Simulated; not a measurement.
# KEu2Pd, PBE with spin-orbit coupling: a self-consistent calculation at fixed positions

Program: an electronic-structure code (development build), plane waves with its own PAW datasets. The cell is a known structure type with other elements put in, at an estimated volume. It was generated, and needn't be a real material.

## Input

Lengths are in Å, energies in eV and positions fractional. Keys for the starting density, mixing and convergence are left out.

```yaml
crystal:
  lattice:
    - [3.90265952, 0.0, 0.0]
    - [-1.95133026, 3.37980592, 0.0]
    - [0.0, -2.25319966, 7.04678106]
  atoms:
    - { symbol: K, position: [0.0, 0.0, 0.0] }
    - { symbol: Eu, position: [0.24, 0.48, 0.72], spin: 7, spin_axis: [0.0, -0.30456, 0.95249] }
    - { symbol: Eu, position: [0.76, 0.52, 0.28], spin: -7, spin_axis: [0.0, -0.30456, 0.95249] }
    - { symbol: Pd, position: [0.5, 0.0, 0.5], spin: 1, spin_axis: [0.0, -0.30456, 0.95249] }
kpoints:
  mp_grid: { grid: [5, 6, 3], shift: [0.0, 0.5, 0.5] }
magnetization:
  noncollinear: true
  spin_orbit: true
scf:
  occupations: { method: gaussian, width: 0.0282 }
hamiltonian:
  pseudopotentials: { kind: paw_fr }
  xc: pbe
basis:
  ecutwfc: 420
```

## Result

- Free energy: -26062.0406 eV per cell, -6515.5101 eV per atom (its zero depends on the PAW datasets)
- Energy extrapolated to zero smearing: -26062.0398 eV per cell
- Valence electrons: 61
- k-points at the start of the run: 90
- Spin: spinor wavefunctions
- Total spin moment of the cell: about (-14.5, -0.8, -2.0) μB

Electrons near each atom are the smooth valence density's integral over a sphere (radii in Å: K 1.40, Eu 1.40, Pd 1.40). The spheres may overlap, only waves up to 11 Å⁻¹ are summed, and the values aren't ionic charges. The spin moments are the program's own, under a smooth weight round each atom that overlaps its neighbours', so an atom can show some of a neighbour's spin and they needn't add up to the total.

| Atom | Electrons | Spin moment (x, y, z), μB |
|---|---|---|
| K 1 | 8.12 | -0.16, -0.01, -0.02 |
| Eu 2 | 15.06 | -6.26, -0.24, -1.23 |
| Eu 3 | 15.06 | -6.34, -0.46, -0.54 |
| Pd 4 | 17.58 | -0.05, 0.00, -0.01 |

Long-wave Fourier components of the smooth valence density, as its integral over the cell times exp(-iG·r), in electrons:

| h k l | d, Å | Re | Im |
|---|---|---|---|
| 0 0 1 | 7.047 | -14.4 | 0.00 |
| 0 0 2 | 3.523 | -1.83 | 0.00 |
| 0 1 -1 | 3.337 | -5.94 | 0.00 |
| 1 0 0 | 3.337 | -5.94 | 0.00 |
| 1 -1 0 | 3.337 | -5.94 | 0.00 |
| 0 1 0 | 3.219 | -2.87 | 0.00 |
| 1 -1 1 | 3.219 | -2.87 | 0.00 |
| 1 0 -1 | 3.219 | -2.88 | 0.00 |
| 0 1 -2 | 2.847 | 33.8 | 0.00 |
| 1 -1 -1 | 2.847 | 33.7 | 0.00 |
| 1 0 1 | 2.847 | 33.7 | 0.00 |
| 0 1 1 | 2.640 | -0.69 | 0.00 |
| 1 -1 2 | 2.640 | -0.69 | 0.00 |
| 1 0 -2 | 2.640 | -0.69 | 0.00 |

A later search on this cell and these settings reached a state 4.0 meV per atom lower, so the state above isn't the ground state.
